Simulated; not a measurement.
# Ta5Sb4, PBE: a self-consistent calculation at fixed positions

Program: an electronic-structure code (development build), plane waves with its own PAW datasets. The cell is strained, with displaced atoms. It was generated, and needn't be a real material.

## Input

Lengths are in Å, energies in eV and positions fractional. Keys for the starting density, mixing and convergence are left out.

```yaml
crystal:
  lattice:
    - [0.001871, 0.002823, 3.617368]
    - [5.224334, -5.220308, 1.807309]
    - [5.216377, 5.214223, -1.801903]
  atoms:
    - { symbol: Ta, position: [0.966631, 0.019522, 0.008883] }
    - { symbol: Ta, position: [0.353851, 0.049164, 0.687942] }
    - { symbol: Ta, position: [0.324473, 0.333498, 0.058431] }
    - { symbol: Ta, position: [0.732509, 0.933242, 0.30314] }
    - { symbol: Ta, position: [0.664847, 0.670844, 0.949979] }
    - { symbol: Sb, position: [0.117469, 0.254579, 0.347546] }
    - { symbol: Sb, position: [0.236596, 0.666855, 0.192352] }
    - { symbol: Sb, position: [0.000597, 0.735649, 0.658179] }
    - { symbol: Sb, position: [0.738433, 0.341791, 0.744744] }
kpoints:
  mp_grid: { grid: [5, 3, 3], shift: [0.5, 0.0, 0.0] }
magnetization:
  spin_polarized: false
scf:
  occupations: { method: fermi_dirac, width: 0.0198 }
  lower_state_search: "off"
hamiltonian:
  pseudopotentials: { kind: paw }
  xc: pbe
basis:
  ecutwfc: 420
```

## Result

- Free energy: -75598.2051 eV per cell, -8399.8006 eV per atom (its zero depends on the PAW datasets)
- Energy extrapolated to zero smearing: -75598.2024 eV per cell
- Valence electrons: 125
- k-points at the start of the run: 23
- Spin: not polarised

Electrons near each atom are the smooth valence density's integral over a sphere (radii in Å: Ta 1.40, Sb 1.40). The spheres may overlap, only waves up to 11 Å⁻¹ are summed, and the values aren't ionic charges.

| Atom | Electrons |
|---|---|
| Ta 1 | 11.21 |
| Ta 2 | 11.06 |
| Ta 3 | 11.26 |
| Ta 4 | 11.15 |
| Ta 5 | 11.41 |
| Sb 6 | 13.26 |
| Sb 7 | 13.69 |
| Sb 8 | 13.21 |
| Sb 9 | 13.28 |

Long-wave Fourier components of the smooth valence density, as its integral over the cell times exp(-iG·r), in electrons:

| h k l | d, Å | Re | Im |
|---|---|---|---|
| 0 1 0 | 7.386 | 5.84 | 0.28 |
| 0 0 1 | 7.377 | 14.2 | -0.32 |
| 0 1 1 | 5.220 | -6.37 | 1.72 |
| 0 1 -1 | 5.219 | -7.83 | 4.99 |
| 0 2 0 | 3.693 | -18.4 | -1.20 |
| 0 0 2 | 3.689 | -17.1 | -9.52 |
| 1 0 0 | 3.420 | 11.9 | -3.78 |
| 1 1 0 | 3.419 | -1.57 | 6.29 |
| 1 0 -1 | 3.417 | 9.38 | 4.42 |
| 1 1 -1 | 3.416 | -0.08 | -2.86 |
| 0 2 1 | 3.303 | 3.67 | -3.40 |
| 0 2 -1 | 3.302 | 6.74 | -5.55 |
| 0 1 2 | 3.300 | 12.0 | 2.89 |
| 0 1 -2 | 3.300 | -10.5 | -2.80 |

This state isn't known to be the ground state.
